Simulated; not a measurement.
# O6Sr4Cu2, r2SCAN: a self-consistent calculation at fixed positions

Program: an electronic-structure code (development build), plane waves with its own PAW datasets. The cell matches entry 1530992 of the Crystallography Open Database, at 0.981 times its volume per atom.

## Input

Lengths are in Å, energies in eV and positions fractional. Keys for the starting density, mixing and convergence are left out.

```yaml
crystal:
  lattice:
    - [0.0, 0.0, 3.48097015]
    - [12.63560767, 0.0, 0.0]
    - [0.0, 3.89105133, 0.0]
  atoms:
    - { symbol: O, position: [0.0, 0.0, 0.0] }
    - { symbol: O, position: [0.5, 0.5, 0.5] }
    - { symbol: Sr, position: [0.0, 0.3521, 0.5] }
    - { symbol: Sr, position: [0.5, 0.8521, 0.0] }
    - { symbol: Sr, position: [0.0, 0.6479, 0.5] }
    - { symbol: Sr, position: [0.5, 0.1479, 0.0] }
    - { symbol: Cu, position: [0.0, 0.0, 0.5] }
    - { symbol: Cu, position: [0.5, 0.5, 0.0] }
    - { symbol: O, position: [0.0, 0.1547, 0.5] }
    - { symbol: O, position: [0.5, 0.6547, 0.0] }
    - { symbol: O, position: [0.0, 0.8453, 0.5] }
    - { symbol: O, position: [0.5, 0.3453, 0.0] }
kpoints:
  mp_grid: { grid: [5, 2, 5], shift: [0.0, 0.5, 0.5] }
magnetization:
  spin_polarized: true
scf:
  occupations: { method: gaussian, width: 0.0283 }
hamiltonian:
  pseudopotentials: { kind: paw }
  xc: r2scan
basis:
  ecutwfc: 500
```

## Result

- Free energy: -30906.4769 eV per cell, -2575.5397 eV per atom (its zero depends on the PAW datasets)
- Energy extrapolated to zero smearing: -30906.4753 eV per cell
- Valence electrons: 114
- k-points at the start of the run: 9
- Spin: collinear
- Total spin moment of the cell: about 0.4 μB

Electrons near each atom are the smooth valence density's integral over a sphere (radii in Å: O 0.95, Sr 1.40, Cu 1.40). The spheres may overlap, only waves up to 11 Å⁻¹ are summed, and the values aren't ionic charges. The spin moments are the program's own, from other spheres that don't overlap.

| Atom | Electrons | Spin moment, μB |
|---|---|---|
| O 1 | 5.71 | 0.04 |
| O 2 | 5.71 | 0.04 |
| Sr 3 | 8.14 | 0.00 |
| Sr 4 | 8.14 | 0.00 |
| Sr 5 | 8.14 | 0.00 |
| Sr 6 | 8.14 | 0.00 |
| Cu 7 | 19.15 | 0.13 |
| Cu 8 | 19.15 | 0.13 |
| O 9 | 5.68 | 0.02 |
| O 10 | 5.68 | 0.02 |
| O 11 | 5.68 | 0.02 |
| O 12 | 5.68 | 0.02 |

Long-wave Fourier components of the smooth valence density, as its integral over the cell times exp(-iG·r), in electrons:

| h k l | d, Å | Re | Im |
|---|---|---|---|
| 0 2 0 | 6.318 | 29.2 | 0.00 |
| 0 1 1 | 3.719 | -18.7 | 0.00 |
| 0 1 -1 | 3.719 | -18.7 | 0.00 |
| 1 1 0 | 3.356 | 38.4 | 0.00 |
| 1 -1 0 | 3.356 | 38.4 | 0.00 |
| 0 4 0 | 3.159 | 8.23 | 0.00 |
| 0 3 1 | 2.858 | -18.7 | 0.00 |
| 0 3 -1 | 2.858 | -18.7 | 0.00 |
| 1 3 0 | 2.683 | 34.6 | 0.00 |
| 1 -3 0 | 2.683 | 34.6 | 0.00 |
| 1 0 1 | 2.594 | -50.6 | 0.00 |
| 1 0 -1 | 2.594 | -50.6 | 0.00 |
| 1 2 1 | 2.400 | -8.73 | 0.00 |
| 1 2 -1 | 2.400 | -8.73 | 0.00 |

This state isn't known to be the ground state.
